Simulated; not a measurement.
# PdLi2Au2, PBE with spin-orbit coupling: a self-consistent calculation at fixed positions

Program: an electronic-structure code (development build), plane waves with its own PAW datasets. The cell is a known structure type with other elements put in, at an estimated volume. It was generated, and needn't be a real material.

## Input

Lengths are in Å, energies in eV and positions fractional. Keys for the starting density, mixing and convergence are left out.

```yaml
crystal:
  lattice:
    - [0.0, 3.336487, 0.0]
    - [4.194441, 0.0, 0.0]
    - [2.09722, 1.668243, -5.245294]
  atoms:
    - { symbol: Pd, position: [0.0, 0.0, 0.0] }
    - { symbol: Li, position: [0.265, 0.265, 0.47] }
    - { symbol: Li, position: [0.735, 0.735, 0.53] }
    - { symbol: Au, position: [0.643, 0.143, 0.714] }
    - { symbol: Au, position: [0.357, 0.857, 0.286] }
kpoints:
  mp_grid: { grid: [6, 5, 4], shift: [0.5, 0.5, 0.0] }
magnetization:
  noncollinear: true
  spin_orbit: true
scf:
  occupations: { method: gaussian, width: 0.0132 }
hamiltonian:
  pseudopotentials: { kind: paw_fr }
  xc: pbe
basis:
  ecutwfc: 420
```

## Result

- Free energy: -33751.4194 eV per cell, -6750.2839 eV per atom (its zero depends on the PAW datasets)
- Energy extrapolated to zero smearing: -33751.4191 eV per cell
- Valence electrons: 62
- k-points at the start of the run: 60
- Spin: spinor wavefunctions, with every site's spin moment under 0.01 μB

Electrons near each atom are the smooth valence density's integral over a sphere (radii in Å: Pd 1.40, Li 1.40, Au 1.40). The spheres may overlap, only waves up to 11 Å⁻¹ are summed, and the values aren't ionic charges.

| Atom | Electrons |
|---|---|
| Pd 1 | 18.43 |
| Li 2 | 4.54 |
| Li 3 | 4.54 |
| Au 4 | 18.53 |
| Au 5 | 18.53 |

Long-wave Fourier components of the smooth valence density, as its integral over the cell times exp(-iG·r), in electrons:

| h k l | d, Å | Re | Im |
|---|---|---|---|
| 0 0 1 | 5.245 | 3.37 | 0.00 |
| 0 1 0 | 3.895 | 30.9 | 0.00 |
| 0 1 1 | 3.895 | 30.9 | 0.00 |
| 1 0 1 | 3.179 | -3.40 | 0.00 |
| 1 0 0 | 3.179 | -3.39 | 0.00 |
| 0 1 2 | 2.686 | -7.50 | 0.00 |
| 0 1 -1 | 2.686 | -7.50 | 0.00 |
| 0 0 2 | 2.623 | -4.67 | 0.00 |
| 1 1 1 | 2.611 | -6.65 | 0.00 |
| 1 -1 0 | 2.611 | -6.65 | 0.00 |
| 1 0 2 | 2.414 | 27.2 | 0.00 |
| 1 0 -1 | 2.414 | 27.2 | 0.00 |
| 1 1 0 | 2.337 | 10.0 | 0.00 |
| 1 1 2 | 2.337 | 10.0 | 0.00 |

This state isn't known to be the ground state.
